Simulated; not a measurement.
# Ag12In4, a composed functional: a self-consistent calculation at fixed positions

Program: an electronic-structure code (development build), plane waves with its own PAW datasets. The cell is a known structure type with other elements put in, then strained and with its atoms displaced. It was generated, and needn't be a real material.

## Input

Lengths are in Å, energies in eV and positions fractional. Keys for the starting density, mixing and convergence are left out.

```yaml
crystal:
  lattice:
    - [7.306944, -0.005849, 0.005753]
    - [-0.00624, 7.785051, 0.001901]
    - [0.003872, 0.001199, 4.912593]
  atoms:
    - { symbol: Ag, position: [0.500597, 0.221189, 0.560472] }
    - { symbol: Ag, position: [0.976102, 0.733944, 0.105934] }
    - { symbol: Ag, position: [0.03125, 0.233893, 0.914037] }
    - { symbol: Ag, position: [0.483129, 0.765114, 0.432347] }
    - { symbol: In, position: [0.412922, 0.261329, 0.020127] }
    - { symbol: In, position: [0.129873, 0.789826, 0.57448] }
    - { symbol: In, position: [0.859247, 0.239098, 0.42705] }
    - { symbol: In, position: [0.594288, 0.754046, 0.925494] }
    - { symbol: Ag, position: [0.159724, 0.076486, 0.44228] }
    - { symbol: Ag, position: [0.289213, 0.957115, 0.841224] }
    - { symbol: Ag, position: [0.654461, 0.433651, 0.105524] }
    - { symbol: Ag, position: [0.848042, 0.592217, 0.611183] }
    - { symbol: Ag, position: [0.85849, 0.926125, 0.599762] }
    - { symbol: Ag, position: [0.668784, 0.063685, 0.131565] }
    - { symbol: Ag, position: [0.333304, 0.562524, 0.909317] }
    - { symbol: Ag, position: [0.164047, 0.426451, 0.399003] }
kpoints:
  mp_grid: { grid: [3, 3, 4], shift: [0.0, 0.0, 0.0] }
magnetization:
  spin_polarized: false
scf:
  occupations: { method: gaussian, width: 0.0269 }
  lower_state_search: "off"
hamiltonian:
  pseudopotentials: { kind: paw }
  xc: { exchange: { rpbe: 0.37, b88: 0.63 }, correlation: pbe }
basis:
  ecutwfc: 420
```

## Result

- Free energy: -113701.2363 eV per cell, -7106.3273 eV per atom (its zero depends on the PAW datasets)
- Energy extrapolated to zero smearing: -113701.2354 eV per cell
- Valence electrons: 280
- k-points at the start of the run: 19
- Spin: not polarised

Electrons near each atom are the smooth valence density's integral over a sphere (radii in Å: Ag 1.40, In 1.40). The spheres may overlap, only waves up to 11 Å⁻¹ are summed, and the values aren't ionic charges.

| Atom | Electrons |
|---|---|
| Ag 1 | 18.32 |
| Ag 2 | 18.12 |
| Ag 3 | 18.12 |
| Ag 4 | 18.19 |
| In 5 | 12.21 |
| In 6 | 12.50 |
| In 7 | 11.95 |
| In 8 | 11.91 |
| Ag 9 | 18.61 |
| Ag 10 | 18.63 |
| Ag 11 | 18.40 |
| Ag 12 | 18.24 |
| Ag 13 | 18.52 |
| Ag 14 | 18.36 |
| Ag 15 | 18.33 |
| Ag 16 | 18.14 |

Long-wave Fourier components of the smooth valence density, as its integral over the cell times exp(-iG·r), in electrons:

| h k l | d, Å | Re | Im |
|---|---|---|---|
| 0 1 0 | 7.785 | 9.74 | -1.14 |
| 1 0 0 | 7.307 | 3.47 | -5.95 |
| 1 -1 0 | 5.332 | 9.19 | -7.71 |
| 1 1 0 | 5.324 | 0.00 | 2.85 |
| 0 0 1 | 4.913 | -9.70 | 6.11 |
| 0 1 1 | 4.155 | -30.6 | 5.92 |
| 0 1 -1 | 4.154 | 0.32 | -12.4 |
| 1 0 1 | 4.080 | -6.96 | 7.18 |
| 1 0 -1 | 4.074 | -37.4 | -0.66 |
| 0 2 0 | 3.893 | -17.1 | -7.94 |
| 2 0 0 | 3.654 | 7.53 | -3.31 |
| 1 -1 1 | 3.614 | 8.86 | 12.3 |
| 1 1 1 | 3.613 | 23.4 | 2.92 |
| 1 -1 -1 | 3.611 | -9.39 | -6.48 |

This state isn't known to be the ground state.
